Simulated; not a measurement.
# F6CrHg, PBE: a self-consistent calculation at fixed positions

Program: an electronic-structure code (development build), plane waves with its own PAW datasets. The cell is strained, with displaced atoms. It was generated, and needn't be a real material.

## Input

Lengths are in Å, energies in eV and positions fractional. Keys for the starting density, mixing and convergence are left out.

```yaml
crystal:
  lattice:
    - [5.071896, 0.097365, 0.055242]
    - [-2.451628, 4.477543, 0.015584]
    - [-0.00499, -2.97122, 4.826814]
  atoms:
    - { symbol: F, position: [0.254262, 0.912244, 0.787073] }
    - { symbol: F, position: [0.849335, 0.050954, 0.733451] }
    - { symbol: F, position: [0.622112, 0.546776, 0.795605] }
    - { symbol: F, position: [0.755395, 0.167629, 0.194777] }
    - { symbol: F, position: [0.105702, 0.814088, 0.192435] }
    - { symbol: F, position: [0.354593, 0.418432, 0.211883] }
    - { symbol: Cr, position: [0.980007, 0.976073, 0.980966] }
    - { symbol: Hg, position: [0.43777, 0.986634, 0.556919] }
kpoints:
  mp_grid: { grid: [4, 5, 4], shift: [0.0, 0.0, 0.5] }
magnetization:
  spin_polarized: false
scf:
  occupations: { method: fermi_dirac }
  lower_state_search: "off"
hamiltonian:
  pseudopotentials: { kind: paw }
  xc: pbe
basis:
  ecutwfc: 420
```

## Result

- Free energy: -22036.5518 eV per cell, -2754.5690 eV per atom (its zero depends on the PAW datasets)
- Energy extrapolated to zero smearing: -22036.3732 eV per cell
- Valence electrons: 76
- k-points at the start of the run: 40
- Spin: not polarised

Electrons near each atom are the smooth valence density's integral over a sphere (radii in Å: F 0.96, Cr 1.40, Hg 1.40). The spheres may overlap, only waves up to 11 Å⁻¹ are summed, and the values aren't ionic charges.

| Atom | Electrons |
|---|---|
| F 1 | 7.04 |
| F 2 | 6.74 |
| F 3 | 6.71 |
| F 4 | 6.63 |
| F 5 | 6.67 |
| F 6 | 6.65 |
| Cr 7 | 14.56 |
| Hg 8 | 19.27 |

Long-wave Fourier components of the smooth valence density, as its integral over the cell times exp(-iG·r), in electrons:

| h k l | d, Å | Re | Im |
|---|---|---|---|
| 0 0 1 | 4.854 | 4.77 | 7.35 |
| 1 0 0 | 4.328 | -3.17 | -3.89 |
| 0 1 -1 | 4.297 | 2.14 | -10.7 |
| 1 -1 0 | 4.160 | -0.89 | -7.24 |
| 0 1 0 | 3.874 | 30.0 | 3.13 |
| 1 0 -1 | 3.778 | 25.6 | 10.7 |
| 1 -1 1 | 3.751 | 25.8 | 1.96 |
| 1 0 1 | 2.868 | 15.0 | -0.07 |
| 0 1 -2 | 2.811 | 16.2 | 10.4 |
| 1 -1 -1 | 2.780 | 16.0 | -0.62 |
| 1 1 -1 | 2.635 | 5.02 | 9.97 |
| 1 -2 1 | 2.550 | 6.04 | 0.81 |
| 2 -1 0 | 2.534 | -0.15 | 7.29 |
| 0 1 1 | 2.470 | -7.06 | 9.87 |

This state isn't known to be the ground state.
